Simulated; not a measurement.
# S2KCo2, a composed functional: a self-consistent calculation at fixed positions

Program: an electronic-structure code (development build), plane waves with its own PAW datasets. The cell is a known structure type with other elements put in, then strained and with its atoms displaced. It was generated, and needn't be a real material.

## Input

Lengths are in Å, energies in eV and positions fractional. Keys for the starting density, mixing and convergence are left out.

```yaml
crystal:
  lattice:
    - [0.01263, 3.733049, 0.008159]
    - [3.82595, 0.01263, -0.024057]
    - [1.960709, 1.858792, -6.419262]
  atoms:
    - { symbol: S, position: [0.354113, 0.357949, 0.283291], spin: 0.0 }
    - { symbol: S, position: [0.610421, 0.664335, 0.714581], spin: 0.0 }
    - { symbol: K, position: [0.981835, 0.980331, 0.999909], spin: 0.0 }
    - { symbol: Co, position: [0.772513, 0.248351, 0.496235], spin: 3.0 }
    - { symbol: Co, position: [0.22933, 0.771208, 0.492788], spin: 3.0 }
kpoints:
  mp_grid: { grid: [5, 5, 3], shift: [0, 0, 0] }
magnetization:
  spin_polarized: true
scf:
  occupations: { method: gaussian, width: 0.0888 }
hamiltonian:
  pseudopotentials: { kind: paw }
  xc:
    exchange: pbe
    correlation: pbe
    exx: { coeff: 0.118, omega: 0.134 }
basis:
  ecutwfc: 420
```

## Result

- Free energy: -13596.1309 eV per cell, -2719.2262 eV per atom (its zero depends on the PAW datasets)
- Energy extrapolated to zero smearing: -13596.1292 eV per cell
- Valence electrons: 55
- k-points at the start of the run: 38
- Spin: collinear
- Total spin moment of the cell: about 5.0 μB

Electrons near each atom are the smooth valence density's integral over a sphere (radii in Å: S 1.32, K 1.40, Co 1.39). The spheres may overlap, only waves up to 11 Å⁻¹ are summed, and the values aren't ionic charges. The spin moments are the program's own, from other spheres that don't overlap.

| Atom | Electrons | Spin moment, μB |
|---|---|---|
| S 1 | 5.55 | 0.18 |
| S 2 | 5.50 | 0.19 |
| K 3 | 7.89 | 0.01 |
| Co 4 | 16.72 | 2.17 |
| Co 5 | 16.71 | 2.19 |

Long-wave Fourier components of the smooth valence density, as its integral over the cell times exp(-iG·r), in electrons:

| h k l | d, Å | Re | Im |
|---|---|---|---|
| 0 0 1 | 6.411 | -25.9 | -1.09 |
| 0 1 1 | 3.679 | -0.64 | 1.09 |
| 0 1 0 | 3.653 | 3.80 | 0.89 |
| 1 0 0 | 3.588 | 4.74 | 0.12 |
| 1 0 1 | 3.580 | -2.01 | 0.09 |
| 0 0 2 | 3.205 | 25.8 | 1.73 |
| 0 1 2 | 2.869 | 10.2 | 0.38 |
| 0 1 -1 | 2.833 | 7.04 | 0.44 |
| 1 0 -1 | 2.818 | 5.60 | 1.08 |
| 1 0 2 | 2.805 | 12.8 | 1.32 |
| 1 1 1 | 2.681 | -14.8 | 2.05 |
| 1 -1 0 | 2.663 | -14.3 | -0.56 |
| 1 1 2 | 2.478 | 25.6 | 0.96 |
| 1 -1 -1 | 2.470 | 25.9 | 0.40 |

This state isn't known to be the ground state.
